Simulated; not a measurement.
# V2F6K2, a composed functional: a self-consistent calculation at fixed positions

Program: an electronic-structure code (development build), plane waves with its own PAW datasets. The cell is strained, with displaced atoms. It was generated, and needn't be a real material.

## Input

Lengths are in Å, energies in eV and positions fractional. Keys for the starting density, mixing and convergence are left out.

```yaml
crystal:
  lattice:
    - [7.792058, -0.111615, -0.135049]
    - [-0.055807, 4.049225, 0.09133]
    - [-0.067525, 0.09133, 4.171243]
  atoms:
    - { symbol: V, position: [0.221887, 0.533247, 0.576967] }
    - { symbol: V, position: [0.738359, 0.470815, 0.546424] }
    - { symbol: F, position: [0.226044, 0.563688, 0.036064] }
    - { symbol: F, position: [0.717217, 0.544584, 0.984242] }
    - { symbol: F, position: [0.974966, 0.558153, 0.471124] }
    - { symbol: F, position: [0.502486, 0.47261, 0.486763] }
    - { symbol: F, position: [0.252792, 0.023512, 0.462751] }
    - { symbol: F, position: [0.751517, 0.039715, 0.55561] }
    - { symbol: K, position: [0.989759, 0.030685, 0.983906] }
    - { symbol: K, position: [0.511021, 0.017921, 0.059172] }
kpoints:
  mp_grid: { grid: [3, 5, 4], shift: [0.0, 0.0, 0.5] }
magnetization:
  spin_polarized: false
scf:
  occupations: { method: cold, width: 0.0336 }
  lower_state_search: "off"
hamiltonian:
  pseudopotentials: { kind: paw }
  xc: { exchange: { b88: 0.33, pbe: 0.67 }, correlation: pbe }
basis:
  ecutwfc: 420
```

## Result

- Free energy: -13764.4335 eV per cell, -1376.4433 eV per atom (its zero depends on the PAW datasets)
- Energy extrapolated to zero smearing: -13764.4335 eV per cell
- Valence electrons: 86
- k-points at the start of the run: 30
- Spin: not polarised

Electrons near each atom are the smooth valence density's integral over a sphere (radii in Å: V 1.40, F 0.96, K 1.40). The spheres may overlap, only waves up to 11 Å⁻¹ are summed, and the values aren't ionic charges.

| Atom | Electrons |
|---|---|
| V 1 | 12.48 |
| V 2 | 13.54 |
| F 3 | 6.74 |
| F 4 | 6.76 |
| F 5 | 6.78 |
| F 6 | 6.77 |
| F 7 | 6.72 |
| F 8 | 6.81 |
| K 9 | 7.90 |
| K 10 | 7.90 |

Long-wave Fourier components of the smooth valence density, as its integral over the cell times exp(-iG·r), in electrons:

| h k l | d, Å | Re | Im |
|---|---|---|---|
| 1 0 0 | 7.787 | 0.70 | 2.28 |
| 0 0 1 | 4.166 | -18.1 | 4.13 |
| 0 1 0 | 4.045 | -18.4 | 1.16 |
| 2 0 0 | 3.893 | -18.3 | -7.11 |
| 1 0 -1 | 3.724 | 2.89 | -3.29 |
| 1 -1 0 | 3.630 | -5.02 | -3.83 |
| 1 0 1 | 3.625 | -4.01 | 1.77 |
| 1 1 0 | 3.551 | 4.31 | 2.42 |
| 0 1 1 | 2.968 | 15.1 | -1.86 |
| 2 0 -1 | 2.892 | 12.3 | 6.69 |
| 2 -1 0 | 2.844 | 12.6 | 8.21 |
| 0 1 -1 | 2.841 | 13.5 | 7.86 |
| 1 -1 -1 | 2.814 | 6.75 | 4.55 |
| 2 0 1 | 2.800 | 14.9 | -10.1 |

This state isn't known to be the ground state.
